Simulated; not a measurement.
# Li2CuO2, HSE06: a self-consistent calculation at fixed positions

Program: an electronic-structure code (development build), plane waves with its own PAW datasets. The cell is strained, with displaced atoms. It was generated, and needn't be a real material.

## Input

Lengths are in Å, energies in eV and positions fractional. Keys for the starting density, mixing and convergence are left out.

```yaml
crystal:
  lattice:
    - [-0.077712, 2.850318, 0.013787]
    - [3.554191, -0.099292, -0.018669]
    - [1.762193, 1.352913, -4.924661]
  atoms:
    - { symbol: Li, position: [0.363773, 0.789486, 0.384439], spin: 0.0 }
    - { symbol: Li, position: [0.641133, 0.181184, 0.597929], spin: 0.0 }
    - { symbol: Cu, position: [0.105903, 0.530512, 0.976095], spin: 1.0 }
    - { symbol: O, position: [0.44089, 0.357503, 0.287007], spin: 0.0 }
    - { symbol: O, position: [0.625496, 0.606028, 0.73029], spin: 0.0 }
kpoints:
  mp_grid: { grid: [4, 3, 2], shift: [0, 0, 0] }
magnetization:
  spin_polarized: true
scf:
  occupations: { method: cold, width: 0.0402 }
hamiltonian:
  pseudopotentials: { kind: paw }
  xc: hse06
basis:
  ecutwfc: 420
```

## Result

The hybrid ran on the mesh above. Its free energy and density were then corrected to a 7×5×4 mesh, by adding the change that a PBE run showed between the two meshes.

- Free energy: -8169.4703 eV per cell, -1633.8941 eV per atom (its zero depends on the PAW datasets)
- Valence electrons: 37
- k-points at the start of the run: 14
- Spin: collinear
- Total spin moment of the cell: about 1.2 μB

Electrons near each atom are the smooth valence density's integral over a sphere (radii in Å: Li 1.40, Cu 1.40, O 0.95). The spheres may overlap, only waves up to 11 Å⁻¹ are summed, and the values aren't ionic charges. The spin moments are the program's own, from other spheres that don't overlap.

| Atom | Electrons | Spin moment, μB |
|---|---|---|
| Li 1 | 3.84 | 0.00 |
| Li 2 | 4.01 | 0.00 |
| Cu 3 | 19.26 | 0.65 |
| O 4 | 5.72 | 0.14 |
| O 5 | 5.84 | 0.15 |

Long-wave Fourier components of the smooth valence density, as its integral over the cell times exp(-iG·r), in electrons:

| h k l | d, Å | Re | Im |
|---|---|---|---|
| 0 0 1 | 4.922 | 10.9 | 2.38 |
| 0 1 1 | 3.350 | -19.4 | 0.51 |
| 0 1 0 | 3.329 | -20.4 | 2.17 |
| 1 0 0 | 2.741 | 1.46 | -7.02 |
| 1 0 1 | 2.728 | 8.91 | -5.94 |
| 0 0 2 | 2.461 | 6.00 | 4.79 |
| 0 1 2 | 2.421 | -8.61 | -1.95 |
| 0 1 -1 | 2.398 | -8.78 | 5.27 |
| 1 -1 0 | 2.283 | -7.50 | 3.81 |
| 1 1 1 | 2.164 | -5.97 | 6.54 |
| 1 0 -1 | 2.160 | 16.0 | -9.74 |
| 1 0 2 | 2.141 | 19.3 | -6.15 |
| 1 -1 -1 | 2.082 | -7.86 | 6.55 |
| 1 -1 1 | 2.061 | -10.3 | 4.43 |

This state isn't known to be the ground state.
